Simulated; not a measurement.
# SnLuAu, r2SCAN with spin-orbit coupling: a self-consistent calculation at fixed positions

Program: an electronic-structure code (development build), plane waves with its own PAW datasets. The cell matches entry 1510228 of the Crystallography Open Database, at 1.028 times its volume per atom.

## Input

Lengths are in Å, energies in eV and positions fractional. Keys for the starting density, mixing and convergence are left out.

```yaml
crystal:
  lattice:
    - [0.0, 3.312787, 3.312787]
    - [3.312787, 0.0, 3.312787]
    - [3.312787, 3.312787, 0.0]
  atoms:
    - { symbol: Sn, position: [0.0, 0.0, 0.0] }
    - { symbol: Lu, position: [0.5, 0.5, 0.5] }
    - { symbol: Au, position: [0.25, 0.25, 0.25] }
kpoints:
  mp_grid: { grid: [5, 5, 5], shift: [0.0, 0.0, 0.0] }
magnetization:
  noncollinear: true
  spin_orbit: true
scf:
  occupations: { method: fermi_dirac }
hamiltonian:
  pseudopotentials: { kind: paw_fr }
  xc: r2scan
basis:
  ecutwfc: 500
```

## Result

- Free energy: -33888.5846 eV per cell, -11296.1949 eV per atom (its zero depends on the PAW datasets)
- Energy extrapolated to zero smearing: -33888.5796 eV per cell
- Valence electrons: 58
- k-points at the start of the run: 10
- Spin: spinor wavefunctions, with every site's spin moment under 0.01 μB

Electrons near each atom are the smooth valence density's integral over a sphere (radii in Å: Sn 1.40, Lu 1.40, Au 1.40). The spheres may overlap, only waves up to 11 Å⁻¹ are summed, and the values aren't ionic charges.

| Atom | Electrons |
|---|---|
| Sn 1 | 12.30 |
| Lu 2 | 22.84 |
| Au 3 | 18.06 |

Long-wave Fourier components of the smooth valence density, as its integral over the cell times exp(-iG·r), in electrons:

| h k l | d, Å | Re | Im |
|---|---|---|---|
| 0 0 1 | 3.825 | -9.56 | -14.0 |
| 0 1 0 | 3.825 | -9.56 | -14.0 |
| 1 0 0 | 3.825 | -9.56 | -14.0 |
| 1 1 1 | 3.825 | -9.56 | 14.0 |
| 0 1 1 | 3.313 | 14.2 | 0.00 |
| 1 0 1 | 3.313 | 14.2 | 0.00 |
| 1 1 0 | 3.313 | 14.2 | 0.00 |
| 0 1 -1 | 2.342 | 29.7 | 0.00 |
| 1 0 -1 | 2.342 | 29.7 | 0.00 |
| 1 1 2 | 2.342 | 29.7 | 0.00 |
| 1 2 1 | 2.342 | 29.7 | 0.00 |
| 1 -1 0 | 2.342 | 29.7 | 0.00 |
| 2 1 1 | 2.342 | 29.7 | 0.00 |
| 0 1 2 | 1.998 | -7.38 | 6.86 |

This state isn't known to be the ground state.
